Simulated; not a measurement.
# K4Lu2, r2SCAN with spin-orbit coupling: a self-consistent calculation at fixed positions

Program: an electronic-structure code (development build), plane waves with its own PAW datasets. The cell is a known structure type with other elements put in, then strained and with its atoms displaced. It was generated, and needn't be a real material.

## Input

Lengths are in Å, energies in eV and positions fractional. Keys for the starting density, mixing and convergence are left out.

```yaml
crystal:
  lattice:
    - [3.409897, 5.871909, -0.022921]
    - [3.424367, -5.880272, 0.029941]
    - [-0.007404, 0.032217, -7.183041]
  atoms:
    - { symbol: K, position: [0.66237, 0.294104, 0.769089] }
    - { symbol: K, position: [0.365864, 0.70329, 0.230936] }
    - { symbol: Lu, position: [0.388356, 0.676953, 0.740901] }
    - { symbol: Lu, position: [0.658051, 0.309472, 0.239686] }
    - { symbol: K, position: [0.021608, 0.004735, 0.982646] }
    - { symbol: K, position: [0.988784, 0.985288, 0.479474] }
kpoints:
  mp_grid: { grid: [3, 3, 3], shift: [0.0, 0.0, 0.5] }
magnetization:
  noncollinear: true
  spin_orbit: true
scf:
  occupations: { method: fermi_dirac, width: 0.0234 }
hamiltonian:
  pseudopotentials: { kind: paw_fr }
  xc: r2scan
basis:
  ecutwfc: 500
```

## Result

- Free energy: -35600.1483 eV per cell, -5933.3581 eV per atom (its zero depends on the PAW datasets)
- Energy extrapolated to zero smearing: -35600.1395 eV per cell
- Valence electrons: 86
- k-points at the start of the run: 14
- Spin: spinor wavefunctions, with every site's spin moment under 0.01 μB

Electrons near each atom are the smooth valence density's integral over a sphere (radii in Å: K 1.40, Lu 1.40). The spheres may overlap, only waves up to 11 Å⁻¹ are summed, and the values aren't ionic charges.

| Atom | Electrons |
|---|---|
| K 1 | 7.87 |
| K 2 | 7.87 |
| Lu 3 | 22.59 |
| Lu 4 | 22.60 |
| K 5 | 7.84 |
| K 6 | 7.83 |

Long-wave Fourier components of the smooth valence density, as its integral over the cell times exp(-iG·r), in electrons:

| h k l | d, Å | Re | Im |
|---|---|---|---|
| 0 0 1 | 7.183 | 2.10 | -0.14 |
| 0 1 0 | 5.914 | -7.26 | -0.34 |
| 1 0 0 | 5.902 | -23.1 | 4.57 |
| 1 -1 0 | 5.876 | -12.3 | 3.38 |
| 0 1 -1 | 4.580 | 24.3 | -1.46 |
| 1 -1 1 | 4.568 | -27.4 | 3.14 |
| 1 0 1 | 4.566 | 19.1 | -3.06 |
| 1 0 -1 | 4.554 | -20.7 | 4.26 |
| 0 1 1 | 4.552 | -25.0 | -4.69 |
| 1 -1 -1 | 4.528 | 24.5 | -8.45 |
| 0 0 2 | 3.591 | -36.6 | -1.84 |
| 1 1 0 | 3.417 | 55.8 | -4.43 |
| 1 -2 0 | 3.402 | 56.6 | -10.4 |
| 2 -1 0 | 3.395 | 54.8 | -14.6 |

This state isn't known to be the ground state.
